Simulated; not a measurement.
# Ba2CuBrO2, HSE06: a self-consistent calculation at fixed positions

Program: an electronic-structure code (development build), plane waves with its own PAW datasets. The cell is strained, with displaced atoms. It was generated, and needn't be a real material.

## Input

Lengths are in Å, energies in eV and positions fractional. Keys for the starting density, mixing and convergence are left out.

```yaml
crystal:
  lattice:
    - [4.278043, -0.024062, -0.077315]
    - [-2.15986, 3.602932, 0.009431]
    - [-2.323058, 1.131699, 9.439882]
  atoms:
    - { symbol: Ba, position: [0.749183, 0.247272, 0.249232] }
    - { symbol: Ba, position: [0.248312, 0.746642, 0.758395] }
    - { symbol: Cu, position: [0.510709, 0.507605, 0.503595] }
    - { symbol: Br, position: [0.996692, 0.995102, 0.999097] }
    - { symbol: O, position: [0.433732, 0.557823, 0.318732] }
    - { symbol: O, position: [0.555616, 0.444209, 0.683075] }
kpoints:
  mp_grid: { grid: [3, 3, 1], shift: [0, 0, 0] }
magnetization:
  spin_polarized: false
scf:
  occupations: { method: fermi_dirac }
hamiltonian:
  pseudopotentials: { kind: paw }
  xc: hse06
total_charge: 1
basis:
  ecutwfc: 420
```

## Result

The hybrid ran on the mesh above. Its free energy and density were then corrected to a 5×5×2 mesh, by adding the change that a PBE run showed between the two meshes.

- Free energy: -22465.5946 eV per cell, -3744.2658 eV per atom (its zero depends on the PAW datasets)
- Valence electrons: 57
- k-points at the start of the run: 5
- Spin: not polarised

Electrons near each atom are the smooth valence density's integral over a sphere (radii in Å: Ba 1.40, Cu 1.40, Br 1.40, O 0.95). The spheres may overlap, only waves up to 11 Å⁻¹ are summed, and the values aren't ionic charges.

| Atom | Electrons |
|---|---|
| Ba 1 | 7.35 |
| Ba 2 | 7.35 |
| Cu 3 | 19.63 |
| Br 4 | 6.09 |
| O 5 | 5.68 |
| O 6 | 5.71 |

Long-wave Fourier components of the smooth valence density, as its integral over the cell times exp(-iG·r), in electrons:

| h k l | d, Å | Re | Im |
|---|---|---|---|
| 0 0 1 | 9.405 | -16.2 | 0.47 |
| 0 0 2 | 4.703 | 2.24 | -0.03 |
| 1 -1 -1 | 3.673 | -21.3 | -0.54 |
| 1 0 0 | 3.606 | -21.0 | 0.81 |
| 1 0 -1 | 3.573 | 17.5 | -0.65 |
| 0 1 0 | 3.569 | -21.2 | 0.92 |
| 1 -1 0 | 3.552 | 17.5 | 0.06 |
| 0 1 1 | 3.466 | 17.2 | -0.98 |
| 1 -1 -2 | 3.304 | 26.8 | 0.62 |
| 0 1 -1 | 3.221 | 26.7 | 0.03 |
| 1 0 1 | 3.193 | 26.2 | -1.36 |
| 0 0 3 | 3.135 | -3.23 | 0.95 |
| 1 0 -2 | 3.125 | -8.95 | 0.47 |
| 1 -1 1 | 3.058 | -8.92 | 0.70 |

This state isn't known to be the ground state.
